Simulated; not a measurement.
# RbDyCs2F6, r2SCAN: a self-consistent calculation at fixed positions

Program: an electronic-structure code (development build), plane waves with its own PAW datasets. The cell is strained, with displaced atoms. It was generated, and needn't be a real material.

## Input

Lengths are in Å, energies in eV and positions fractional. Keys for the starting density, mixing and convergence are left out.

```yaml
crystal:
  lattice:
    - [-0.182997, 4.854654, 4.572379]
    - [4.79839, -0.074803, 4.464184]
    - [4.903477, 4.851547, -0.17989]
  atoms:
    - { symbol: Rb, position: [0.501533, 0.495192, 0.494276] }
    - { symbol: Dy, position: [0.996282, 0.005641, 0.995309] }
    - { symbol: Cs, position: [0.251284, 0.236153, 0.255319] }
    - { symbol: Cs, position: [0.744715, 0.765015, 0.74066] }
    - { symbol: F, position: [0.780313, 0.21995, 0.221881] }
    - { symbol: F, position: [0.210064, 0.777651, 0.219793] }
    - { symbol: F, position: [0.212291, 0.779834, 0.773437] }
    - { symbol: F, position: [0.774409, 0.225572, 0.769637] }
    - { symbol: F, position: [0.221355, 0.228284, 0.778284] }
    - { symbol: F, position: [0.775228, 0.764427, 0.227761] }
kpoints:
  mp_grid: { grid: [3, 4, 3], shift: [0.5, 0.0, 0.0] }
magnetization:
  spin_polarized: false
scf:
  occupations: { method: fermi_dirac }
  lower_state_search: standard
hamiltonian:
  pseudopotentials: { kind: paw }
  xc: r2scan
basis:
  ecutwfc: 500
```

## Result

- Free energy: -30138.9237 eV per cell, -3013.8924 eV per atom (its zero depends on the PAW datasets)
- Energy extrapolated to zero smearing: -30138.7957 eV per cell
- Valence electrons: 89
- k-points at the start of the run: 19
- Spin: not polarised

Electrons near each atom are the smooth valence density's integral over a sphere (radii in Å: Rb 1.40, Dy 1.40, Cs 1.40, F 0.96). The spheres may overlap, only waves up to 11 Å⁻¹ are summed, and the values aren't ionic charges.

| Atom | Electrons |
|---|---|
| Rb 1 | 7.53 |
| Dy 2 | 18.08 |
| Cs 3 | 6.67 |
| Cs 4 | 6.67 |
| F 5 | 6.73 |
| F 6 | 6.74 |
| F 7 | 6.73 |
| F 8 | 6.73 |
| F 9 | 6.77 |
| F 10 | 6.75 |

Long-wave Fourier components of the smooth valence density, as its integral over the cell times exp(-iG·r), in electrons:

| h k l | d, Å | Re | Im |
|---|---|---|---|
| 0 0 1 | 5.663 | 15.7 | 0.29 |
| 1 0 0 | 5.661 | 17.4 | 0.69 |
| 0 1 0 | 5.491 | 17.1 | -0.76 |
| 1 1 1 | 5.380 | 15.5 | 0.21 |
| 0 1 1 | 4.935 | 25.2 | 0.40 |
| 1 0 1 | 4.890 | 25.2 | 0.11 |
| 1 1 0 | 4.602 | 24.7 | 0.25 |
| 1 -1 0 | 3.502 | 16.3 | -0.31 |
| 1 0 -1 | 3.472 | 16.0 | -0.55 |
| 1 1 2 | 3.445 | 15.6 | -0.47 |
| 0 1 -1 | 3.378 | 15.0 | -1.19 |
| 2 1 1 | 3.325 | 15.1 | 0.17 |
| 1 2 1 | 3.268 | 14.2 | 0.15 |
| 1 -1 -1 | 3.015 | 7.52 | 0.73 |

This state isn't known to be the ground state.
